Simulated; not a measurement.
# Li4O8Te2, r2SCAN: a self-consistent calculation at fixed positions

Program: an electronic-structure code (development build), plane waves with its own PAW datasets. The cell is a slab in vacuum. It was generated, and needn't be a real material.

## Input

Lengths are in Å, energies in eV and positions fractional. Keys for the starting density, mixing and convergence are left out.

```yaml
crystal:
  lattice:
    - [5.399193, 0.0, 0.0]
    - [0.143501, 6.057556, 0.0]
    - [0.0, 0.0, 21.4510674]
  atoms:
    - { symbol: Li, position: [0.800365, 0.337885, 0.46817287] }
    - { symbol: Li, position: [0.706865, 0.837364, 0.56406022] }
    - { symbol: Li, position: [0.189352, 0.983718, 0.49470349] }
    - { symbol: Li, position: [0.291429, 0.523638, 0.39625068] }
    - { symbol: O, position: [0.63754, 0.541395, 0.41598611] }
    - { symbol: O, position: [0.873845, 0.948417, 0.48047518] }
    - { symbol: O, position: [0.416166, 0.801544, 0.54323512] }
    - { symbol: O, position: [0.119052, 0.411763, 0.47405618] }
    - { symbol: O, position: [0.443357, 0.097476, 0.40702913] }
    - { symbol: O, position: [0.062518, 0.163615, 0.59712048] }
    - { symbol: O, position: [0.51836, 0.287983, 0.56205333] }
    - { symbol: O, position: [0.966877, 0.614817, 0.60374932] }
    - { symbol: Te, position: [0.747136, 0.860486, 0.40240794] }
    - { symbol: Te, position: [0.257714, 0.476439, 0.55777782] }
kpoints:
  mp_grid: { grid: [4, 3, 1], shift: [0.5, 0.0, 0.0] }
magnetization:
  spin_polarized: false
scf:
  occupations: { method: fermi_dirac }
  lower_state_search: "off"
hamiltonian:
  pseudopotentials: { kind: paw }
  xc: r2scan
efield:
  axis: 3
  dipole_correction: true
basis:
  ecutwfc: 500
```

## Result

- Free energy: -19349.8132 eV per cell, -1382.1295 eV per atom (its zero depends on the PAW datasets)
- Energy extrapolated to zero smearing: -19349.6642 eV per cell
- Valence electrons: 92
- k-points at the start of the run: 6
- Spin: not polarised

Electrons near each atom are the smooth valence density's integral over a sphere (radii in Å: Li 1.40, O 0.95, Te 1.40). The spheres may overlap, only waves up to 11 Å⁻¹ are summed, and the values aren't ionic charges.

| Atom | Electrons |
|---|---|
| Li 1 | 3.48 |
| Li 2 | 3.72 |
| Li 3 | 3.52 |
| Li 4 | 2.84 |
| O 5 | 5.61 |
| O 6 | 5.72 |
| O 7 | 5.56 |
| O 8 | 5.67 |
| O 9 | 5.44 |
| O 10 | 5.25 |
| O 11 | 5.65 |
| O 12 | 5.45 |
| Te 13 | 14.20 |
| Te 14 | 14.48 |

Long-wave Fourier components of the smooth valence density, as the integral over the cell of the density times exp(-iG·r), in electrons:

| h k l | d, Å | Re | Im |
|---|---|---|---|
| 0 0 1 | 21.451 | -81.4 | -1.76 |
| 0 0 2 | 10.726 | 53.9 | 1.64 |
| 0 0 3 | 7.150 | -19.5 | 1.08 |
| 0 1 0 | 6.058 | -5.60 | 4.62 |
| 0 1 1 | 5.830 | 10.8 | -11.4 |
| 0 1 -1 | 5.830 | 0.21 | 4.67 |
| 1 0 0 | 5.398 | -1.19 | -0.36 |
| 0 0 4 | 5.363 | -10.1 | -5.47 |
| 0 1 2 | 5.274 | -13.4 | 13.5 |
| 0 1 -2 | 5.274 | 3.24 | -13.0 |
| 1 0 1 | 5.234 | 13.1 | 8.08 |
| 1 0 -1 | 5.234 | -10.9 | -4.66 |
| 1 0 2 | 4.822 | -20.9 | -13.9 |
| 1 0 -2 | 4.822 | 19.6 | 3.93 |

This state isn't known to be the ground state.
